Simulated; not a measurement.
# Ca4C8, a composed functional: a self-consistent calculation at fixed positions

Program: an electronic-structure code (development build), plane waves with its own PAW datasets. The cell is a known structure type with other elements put in, then strained and with its atoms displaced. It was generated, and needn't be a real material.

## Input

Lengths are in Å, energies in eV and positions fractional. Keys for the starting density, mixing and convergence are left out.

```yaml
crystal:
  lattice:
    - [2.64385, 4.781941, 0.037214]
    - [-2.869257, 4.91208, 0.055314]
    - [-0.029362, 0.086662, 9.203631]
  atoms:
    - { symbol: Ca, position: [0.333007, 0.379456, 0.071928] }
    - { symbol: Ca, position: [0.65649, 0.644663, 0.545559] }
    - { symbol: Ca, position: [0.362432, 0.305404, 0.447268] }
    - { symbol: Ca, position: [0.719026, 0.653368, 0.954558] }
    - { symbol: C, position: [0.984711, 0.012029, 0.011517] }
    - { symbol: C, position: [0.00217, 0.050581, 0.506007] }
    - { symbol: C, position: [0.830659, 0.824738, 0.243162] }
    - { symbol: C, position: [0.167785, 0.660692, 0.764971] }
    - { symbol: C, position: [0.359394, 0.813397, 0.237736] }
    - { symbol: C, position: [0.195395, 0.166317, 0.74071] }
    - { symbol: C, position: [0.743479, 0.359252, 0.237481] }
    - { symbol: C, position: [0.706871, 0.174381, 0.756126] }
kpoints:
  mp_grid: { grid: [4, 4, 2], shift: [0.0, 0.5, 0.5] }
magnetization:
  spin_polarized: false
scf:
  occupations: { method: fermi_dirac }
  lower_state_search: "off"
hamiltonian:
  pseudopotentials: { kind: paw }
  xc: { exchange: r2scan, correlation: pbesol }
basis:
  ecutwfc: 500
```

## Result

- Free energy: -9284.2780 eV per cell, -773.6898 eV per atom (its zero depends on the PAW datasets)
- Energy extrapolated to zero smearing: -9284.1777 eV per cell
- Valence electrons: 72
- k-points at the start of the run: 16
- Spin: not polarised

Electrons near each atom are the smooth valence density's integral over a sphere (radii in Å: Ca 1.40, C 1.06). The spheres may overlap, only waves up to 11 Å⁻¹ are summed, and the values aren't ionic charges.

| Atom | Electrons |
|---|---|
| Ca 1 | 8.30 |
| Ca 2 | 8.25 |
| Ca 3 | 8.26 |
| Ca 4 | 8.26 |
| C 5 | 2.99 |
| C 6 | 3.02 |
| C 7 | 3.03 |
| C 8 | 3.00 |
| C 9 | 3.02 |
| C 10 | 3.00 |
| C 11 | 3.09 |
| C 12 | 2.97 |

Long-wave Fourier components of the smooth valence density, as its integral over the cell times exp(-iG·r), in electrons:

| h k l | d, Å | Re | Im |
|---|---|---|---|
| 0 0 1 | 9.202 | 0.61 | -1.96 |
| 0 1 0 | 4.887 | -8.45 | -0.94 |
| 1 1 0 | 4.842 | -2.38 | 0.74 |
| 1 0 0 | 4.695 | -6.27 | 2.47 |
| 0 0 2 | 4.601 | 9.79 | -2.77 |
| 0 1 1 | 4.343 | -3.72 | 4.59 |
| 1 1 1 | 4.319 | 3.80 | 2.49 |
| 0 1 -1 | 4.290 | -0.66 | 2.15 |
| 1 1 -1 | 4.253 | -3.94 | 3.98 |
| 1 0 1 | 4.189 | 1.58 | 4.80 |
| 1 0 -1 | 4.175 | 5.34 | -2.55 |
| 0 1 2 | 3.375 | -7.13 | 1.40 |
| 1 1 2 | 3.367 | -7.05 | -4.16 |
| 0 1 -2 | 3.326 | -6.67 | -1.72 |

This state isn't known to be the ground state.
